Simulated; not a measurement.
# As2Ni2, a composed functional +U: a self-consistent calculation at fixed positions

Program: an electronic-structure code (development build), plane waves with its own PAW datasets. The cell is a known structure type with other elements put in, at an estimated volume. It was generated, and needn't be a real material.

## Input

Lengths are in Å, energies in eV and positions fractional. Keys for the starting density, mixing and convergence are left out.

```yaml
crystal:
  lattice:
    - [4.148299, 0.0, 0.0]
    - [-2.074149, 3.592533, 0.0]
    - [0.0, 0.0, 5.187716]
  atoms:
    - { symbol: As, position: [0.3333, 0.6667, 0.25] }
    - { symbol: As, position: [0.6666, 0.3333, 0.75] }
    - { symbol: Ni, position: [0.0, 0.0, 0.0] }
    - { symbol: Ni, position: [0.0, 0.0, 0.5] }
kpoints:
  mp_grid: { grid: [5, 5, 4], shift: [0.0, 0.0, 0.0] }
magnetization:
  spin_polarized: false
scf:
  occupations: { method: fermi_dirac, width: 0.0722 }
  lower_state_search: "off"
hamiltonian:
  pseudopotentials: { kind: paw }
  xc: { exchange: rpw86, correlation: lyp }
  hubbard:
    projectors: all-electron-ortho-atomic
    sites: [{ species: Ni, l: d, u_eff: 1.47 }]
basis:
  ecutwfc: 420
```

## Result

- Free energy: -21510.7024 eV per cell, -5377.6756 eV per atom (its zero depends on the PAW datasets)
- Energy extrapolated to zero smearing: -21510.6757 eV per cell
- Valence electrons: 66
- k-points at the start of the run: 27
- Spin: not polarised

Electrons near each atom are the smooth valence density's integral over a sphere (radii in Å: As 1.40, Ni 1.38). The spheres may overlap, only waves up to 11 Å⁻¹ are summed, and the values aren't ionic charges.

| Atom | Electrons |
|---|---|
| As 1 | 13.76 |
| As 2 | 13.76 |
| Ni 3 | 17.46 |
| Ni 4 | 17.46 |

Eigenvalues of the Hubbard occupation matrices (for one spin):

- Ni 3 3d: 0.81 0.81 0.90 0.97 0.97
- Ni 4 3d: 0.81 0.81 0.90 0.97 0.97

Long-wave Fourier components of the smooth valence density, as its integral over the cell times exp(-iG·r), in electrons:

| h k l | d, Å | Re | Im |
|---|---|---|---|
| 0 1 0 | 3.592 | 18.3 | 0.00 |
| 1 0 0 | 3.592 | 18.3 | 0.00 |
| 1 -1 0 | 3.592 | 18.3 | 0.00 |
| 0 1 1 | 2.954 | 17.2 | 0.00 |
| 0 1 -1 | 2.954 | -17.2 | 0.00 |
| 1 0 1 | 2.954 | -17.2 | -0.01 |
| 1 0 -1 | 2.954 | 17.2 | 0.01 |
| 1 -1 1 | 2.954 | 17.2 | 0.01 |
| 1 -1 -1 | 2.954 | -17.2 | -0.01 |
| 0 0 2 | 2.594 | 7.15 | 0.00 |
| 0 1 2 | 2.103 | 29.4 | 0.00 |
| 0 1 -2 | 2.103 | 29.4 | 0.00 |
| 1 0 2 | 2.103 | 29.4 | 0.00 |
| 1 0 -2 | 2.103 | 29.4 | 0.00 |

This state isn't known to be the ground state.
